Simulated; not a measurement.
# CoS4SnNi2, a composed functional +U: a self-consistent calculation at fixed positions

Program: an electronic-structure code (development build), plane waves with its own PAW datasets. The cell is a known structure type with other elements put in, then strained and with its atoms displaced. It was generated, and needn't be a real material.

## Input

Lengths are in Å, energies in eV and positions fractional. Keys for the starting density, mixing and convergence are left out.

```yaml
crystal:
  lattice:
    - [0.126046, 5.349809, 0.070248]
    - [5.391413, 0.126046, 0.075242]
    - [2.683624, 2.667807, -5.542969]
  atoms:
    - { symbol: Co, position: [0.98146, 0.017001, 0.018725] }
    - { symbol: S, position: [0.407932, 0.307636, 0.749554] }
    - { symbol: S, position: [0.584769, 0.058975, 0.28759] }
    - { symbol: S, position: [0.886319, 0.930635, 0.734751] }
    - { symbol: S, position: [0.156258, 0.630977, 0.272282] }
    - { symbol: Sn, position: [0.483207, 0.496009, 0.009287] }
    - { symbol: Ni, position: [0.71855, 0.254418, 0.544662] }
    - { symbol: Ni, position: [0.210802, 0.744873, 0.514176] }
kpoints:
  mp_grid: { grid: [4, 4, 3], shift: [0.5, 0.5, 0.5] }
magnetization:
  spin_polarized: false
scf:
  occupations: { method: fermi_dirac, width: 0.0645 }
  lower_state_search: "off"
hamiltonian:
  pseudopotentials: { kind: paw }
  xc:
    exchange: { pbe: { weight: 1.0, kappa: 0.717, mu: 0.1103 } }
    correlation: lyp
  hubbard:
    projectors: all-electron-ortho-atomic
    sites:
      - { species: Co, l: d, u_eff: 5.56 }
      - { species: Ni, l: d, u_eff: 3.48 }
basis:
  ecutwfc: 420
```

## Result

- Free energy: -26108.4878 eV per cell, -3263.5610 eV per atom (its zero depends on the PAW datasets)
- Energy extrapolated to zero smearing: -26108.4499 eV per cell
- Valence electrons: 91
- k-points at the start of the run: 24
- Spin: not polarised

Electrons near each atom are the smooth valence density's integral over a sphere (radii in Å: Co 1.39, S 1.32, Sn 1.40, Ni 1.38). The spheres may overlap, only waves up to 11 Å⁻¹ are summed, and the values aren't ionic charges.

| Atom | Electrons |
|---|---|
| Co 1 | 16.51 |
| S 2 | 5.99 |
| S 3 | 5.33 |
| S 4 | 5.39 |
| S 5 | 5.55 |
| Sn 6 | 12.32 |
| Ni 7 | 18.35 |
| Ni 8 | 17.86 |

Eigenvalues of the Hubbard occupation matrices (for one spin):

- Co 1 3d: 0.18 0.89 0.94 0.96 0.97
- Ni 7 3d: 0.75 0.89 0.92 0.95 0.97
- Ni 8 3d: 0.75 0.90 0.91 0.96 0.96

Long-wave Fourier components of the smooth valence density, as its integral over the cell times exp(-iG·r), in electrons:

| h k l | d, Å | Re | Im |
|---|---|---|---|
| 0 0 1 | 5.613 | -7.62 | 3.66 |
| 0 1 0 | 4.907 | 6.57 | -2.47 |
| 1 0 0 | 4.872 | 3.06 | -0.18 |
| 0 1 1 | 4.806 | 10.6 | -2.56 |
| 1 0 1 | 4.780 | -1.38 | -0.05 |
| 1 1 1 | 3.885 | -6.42 | -1.39 |
| 1 -1 0 | 3.708 | -6.87 | -2.67 |
| 1 1 0 | 3.251 | 48.6 | 18.4 |
| 1 1 2 | 3.140 | 46.8 | -17.3 |
| 0 1 -1 | 3.112 | -0.34 | -1.88 |
| 1 0 -1 | 3.101 | 7.62 | 1.74 |
| 1 -1 1 | 3.096 | 51.0 | 12.4 |
| 1 -1 -1 | 3.092 | 44.5 | 5.96 |
| 0 1 2 | 3.036 | -3.57 | -0.77 |

This state isn't known to be the ground state.
